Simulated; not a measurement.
# Sb4Au4Eu4, PBE: a self-consistent calculation at fixed positions

Program: an electronic-structure code (development build), plane waves with its own PAW datasets. The cell matches entry 7209387 of the Crystallography Open Database, at 0.987 times its volume per atom.

## Input

Lengths are in Å, energies in eV and positions fractional. Keys for the starting density, mixing and convergence are left out.

```yaml
crystal:
  lattice:
    - [2.32455399, 4.02624301, 0.0]
    - [-2.32455399, 4.02624301, 8.44984585]
    - [4.64910797, 0.0, 8.44984585]
  atoms:
    - { symbol: Sb, position: [0.375, 0.2917, 0.9583] }
    - { symbol: Sb, position: [0.875, 0.7917, 0.4583] }
    - { symbol: Sb, position: [0.12495, 0.20835, 0.54165] }
    - { symbol: Sb, position: [0.62495, 0.70835, 0.04165] }
    - { symbol: Au, position: [0.125, 0.5417, 0.2083] }
    - { symbol: Au, position: [0.625, 0.0417, 0.7083] }
    - { symbol: Au, position: [0.37495, 0.95835, 0.29165] }
    - { symbol: Au, position: [0.87495, 0.45835, 0.79165] }
    - { symbol: Eu, position: [0.0, 0.0, 0.0] }
    - { symbol: Eu, position: [0.5, 0.5, 0.5] }
    - { symbol: Eu, position: [0.25, 0.75, 0.75] }
    - { symbol: Eu, position: [0.75, 0.25, 0.25] }
kpoints:
  mp_grid: { grid: [4, 3, 3], shift: [0.0, 0.0, 0.0] }
magnetization:
  spin_polarized: true
scf:
  occupations: { method: fermi_dirac }
hamiltonian:
  pseudopotentials: { kind: paw }
  xc: pbe
basis:
  ecutwfc: 420
```

## Result

- Free energy: -113611.6226 eV per cell, -9467.6352 eV per atom (its zero depends on the PAW datasets)
- Energy extrapolated to zero smearing: -113611.4714 eV per cell
- Valence electrons: 204
- k-points at the start of the run: 19
- Spin: collinear

Electrons near each atom are the smooth valence density's integral over a sphere (radii in Å: Sb 1.40, Au 1.40, Eu 1.40). The spheres may overlap, only waves up to 11 Å⁻¹ are summed, and the values aren't ionic charges. The spin moments are the program's own, from other spheres that don't overlap.

| Atom | Electrons | Spin moment, μB |
|---|---|---|
| Sb 1 | 13.27 | 0.03 |
| Sb 2 | 13.27 | 0.03 |
| Sb 3 | 13.27 | 0.03 |
| Sb 4 | 13.27 | 0.03 |
| Au 5 | 17.95 | 0.01 |
| Au 6 | 17.95 | 0.01 |
| Au 7 | 17.95 | 0.01 |
| Au 8 | 17.95 | 0.01 |
| Eu 9 | 14.75 | -6.83 |
| Eu 10 | 14.75 | -6.83 |
| Eu 11 | 14.75 | -6.83 |
| Eu 12 | 14.75 | -6.83 |

Long-wave Fourier components of the smooth valence density, as its integral over the cell times exp(-iG·r), in electrons:

| h k l | d, Å | Re | Im |
|---|---|---|---|
| 0 2 2 | 4.225 | -54.2 | 0.00 |
| 1 0 1 | 4.026 | -2.77 | -0.02 |
| 0 1 -1 | 4.026 | -2.77 | 0.02 |
| 1 1 0 | 4.026 | -2.75 | 0.00 |
| 1 -1 0 | 3.635 | -11.3 | 0.00 |
| 1 1 2 | 3.635 | 11.3 | 0.00 |
| 0 0 2 | 3.635 | -11.3 | 0.00 |
| 0 2 0 | 3.635 | 11.3 | 0.00 |
| 1 0 -1 | 3.635 | 11.3 | 0.00 |
| 1 2 1 | 3.635 | -11.3 | 0.00 |
| 1 -2 -1 | 2.915 | 77.9 | 0.01 |
| 1 2 3 | 2.915 | 77.9 | 0.01 |
| 0 1 3 | 2.915 | 77.9 | 0.01 |
| 0 3 1 | 2.915 | 77.9 | -0.01 |

This state isn't known to be the ground state.
